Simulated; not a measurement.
# Ba2O6Cr2, a composed functional: a self-consistent calculation at fixed positions

Program: an electronic-structure code (development build), plane waves with its own PAW datasets. The cell is a known structure type with other elements put in, at an estimated volume. It was generated, and needn't be a real material.

## Input

Lengths are in Å, energies in eV and positions fractional. Keys for the starting density, mixing and convergence are left out.

```yaml
crystal:
  lattice:
    - [5.75377054, 0.0, 0.0]
    - [-2.87688578, 4.98291316, 0.0]
    - [0.0, 0.0, 4.85644972]
  atoms:
    - { symbol: Ba, position: [0.3333, 0.6667, 0.75] }
    - { symbol: Ba, position: [0.6666, 0.3333, 0.25] }
    - { symbol: O, position: [0.158, 0.316, 0.25] }
    - { symbol: O, position: [0.842, 0.158, 0.75] }
    - { symbol: O, position: [0.684, 0.842, 0.25] }
    - { symbol: O, position: [0.842, 0.684, 0.75] }
    - { symbol: O, position: [0.158, 0.842, 0.25] }
    - { symbol: O, position: [0.316, 0.158, 0.75] }
    - { symbol: Cr, position: [0.0, 0.0, 0.0] }
    - { symbol: Cr, position: [0.0, 0.0, 0.5] }
kpoints:
  mp_grid: { grid: [4, 4, 4], shift: [0.0, 0.0, 0.0] }
magnetization:
  spin_polarized: false
scf:
  occupations: { method: fermi_dirac }
  lower_state_search: "off"
hamiltonian:
  pseudopotentials: { kind: paw }
  xc: { exchange: b88, correlation: lda }
basis:
  ecutwfc: 420
```

## Result

- Free energy: -22360.7620 eV per cell, -2236.0762 eV per atom (its zero depends on the PAW datasets)
- Energy extrapolated to zero smearing: -22360.5880 eV per cell
- Valence electrons: 84
- k-points at the start of the run: 21
- Spin: not polarised

Electrons near each atom are the smooth valence density's integral over a sphere (radii in Å: Ba 1.40, O 0.95, Cr 1.40). The spheres may overlap, only waves up to 11 Å⁻¹ are summed, and the values aren't ionic charges.

| Atom | Electrons |
|---|---|
| Ba 1 | 7.37 |
| Ba 2 | 7.37 |
| O 3 | 5.67 |
| O 4 | 5.67 |
| O 5 | 5.67 |
| O 6 | 5.67 |
| O 7 | 5.67 |
| O 8 | 5.67 |
| Cr 9 | 14.31 |
| Cr 10 | 14.31 |

Long-wave Fourier components of the smooth valence density, as its integral over the cell times exp(-iG·r), in electrons:

| h k l | d, Å | Re | Im |
|---|---|---|---|
| 0 1 0 | 4.983 | 24.5 | 0.00 |
| 1 0 0 | 4.983 | 24.5 | 0.00 |
| 1 -1 0 | 4.983 | 24.5 | 0.00 |
| 0 1 1 | 3.478 | -0.09 | 0.00 |
| 0 1 -1 | 3.478 | 0.09 | 0.00 |
| 1 0 1 | 3.478 | 0.09 | 0.00 |
| 1 0 -1 | 3.478 | -0.09 | 0.00 |
| 1 -1 1 | 3.478 | -0.09 | 0.00 |
| 1 -1 -1 | 3.478 | 0.09 | 0.00 |
| 1 1 0 | 2.877 | 15.9 | 0.00 |
| 1 -2 0 | 2.877 | 15.9 | 0.00 |
| 2 -1 0 | 2.877 | 15.9 | 0.00 |
| 0 2 0 | 2.491 | 2.33 | 0.00 |
| 2 0 0 | 2.491 | 2.33 | 0.00 |

This state isn't known to be the ground state.
